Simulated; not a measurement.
# Li4Sn2Zn2, PBE: a self-consistent calculation at fixed positions

Program: an electronic-structure code (development build), plane waves with its own PAW datasets. The cell is strained, with displaced atoms. It was generated, and needn't be a real material.

## Input

Lengths are in Å, energies in eV and positions fractional. Keys for the starting density, mixing and convergence are left out.

```yaml
crystal:
  lattice:
    - [-3.356512, 6.801373, 3.36231]
    - [3.359963, 0.002253, 3.361254]
    - [3.357432, 3.398755, 0.004784]
  atoms:
    - { symbol: Li, position: [0.14295, 0.42119, 0.214098] }
    - { symbol: Li, position: [0.669321, 0.826254, 0.308014] }
    - { symbol: Li, position: [0.401441, 0.084583, 0.747062] }
    - { symbol: Li, position: [0.875575, 0.668374, 0.737375] }
    - { symbol: Sn, position: [0.010872, 0.962989, 0.058545] }
    - { symbol: Sn, position: [0.49531, 0.497189, 0.039974] }
    - { symbol: Zn, position: [0.22024, 0.703486, 0.547544] }
    - { symbol: Zn, position: [0.71521, 0.292798, 0.425672] }
kpoints:
  mp_grid: { grid: [3, 5, 5], shift: [0.5, 0.0, 0.0] }
magnetization:
  spin_polarized: false
scf:
  occupations: { method: fermi_dirac }
  lower_state_search: "off"
hamiltonian:
  pseudopotentials: { kind: paw }
  xc: pbe
basis:
  ecutwfc: 420
```

## Result

- Free energy: -19506.4337 eV per cell, -2438.3042 eV per atom (its zero depends on the PAW datasets)
- Energy extrapolated to zero smearing: -19506.3841 eV per cell
- Valence electrons: 64
- k-points at the start of the run: 38
- Spin: not polarised

Electrons near each atom are the smooth valence density's integral over a sphere (radii in Å: Li 1.40, Sn 1.40, Zn 1.40). The spheres may overlap, only waves up to 11 Å⁻¹ are summed, and the values aren't ionic charges.

| Atom | Electrons |
|---|---|
| Li 1 | 2.77 |
| Li 2 | 2.84 |
| Li 3 | 2.77 |
| Li 4 | 2.72 |
| Sn 5 | 12.24 |
| Sn 6 | 12.21 |
| Zn 7 | 10.98 |
| Zn 8 | 11.08 |

Long-wave Fourier components of the smooth valence density, as its integral over the cell times exp(-iG·r), in electrons:

| h k l | d, Å | Re | Im |
|---|---|---|---|
| 1 0 0 | 7.788 | -0.28 | -0.73 |
| 1 0 1 | 4.088 | 7.00 | -1.70 |
| 0 1 1 | 4.056 | -2.51 | 1.49 |
| 0 1 0 | 4.055 | -5.74 | 3.82 |
| 1 1 1 | 3.897 | 2.22 | -9.67 |
| 2 0 0 | 3.894 | 1.25 | -8.03 |
| 1 -1 0 | 3.893 | 1.95 | -6.41 |
| 0 0 1 | 3.889 | 0.70 | -7.31 |
| 2 0 1 | 3.399 | 24.2 | 3.74 |
| 1 1 0 | 3.359 | 26.9 | 6.67 |
| 1 -1 -1 | 3.358 | 27.6 | 5.86 |
| 2 1 1 | 3.103 | 1.41 | 0.73 |
| 2 -1 0 | 3.099 | 4.94 | 1.17 |
| 1 0 -1 | 3.081 | -5.48 | -1.09 |

This state isn't known to be the ground state.
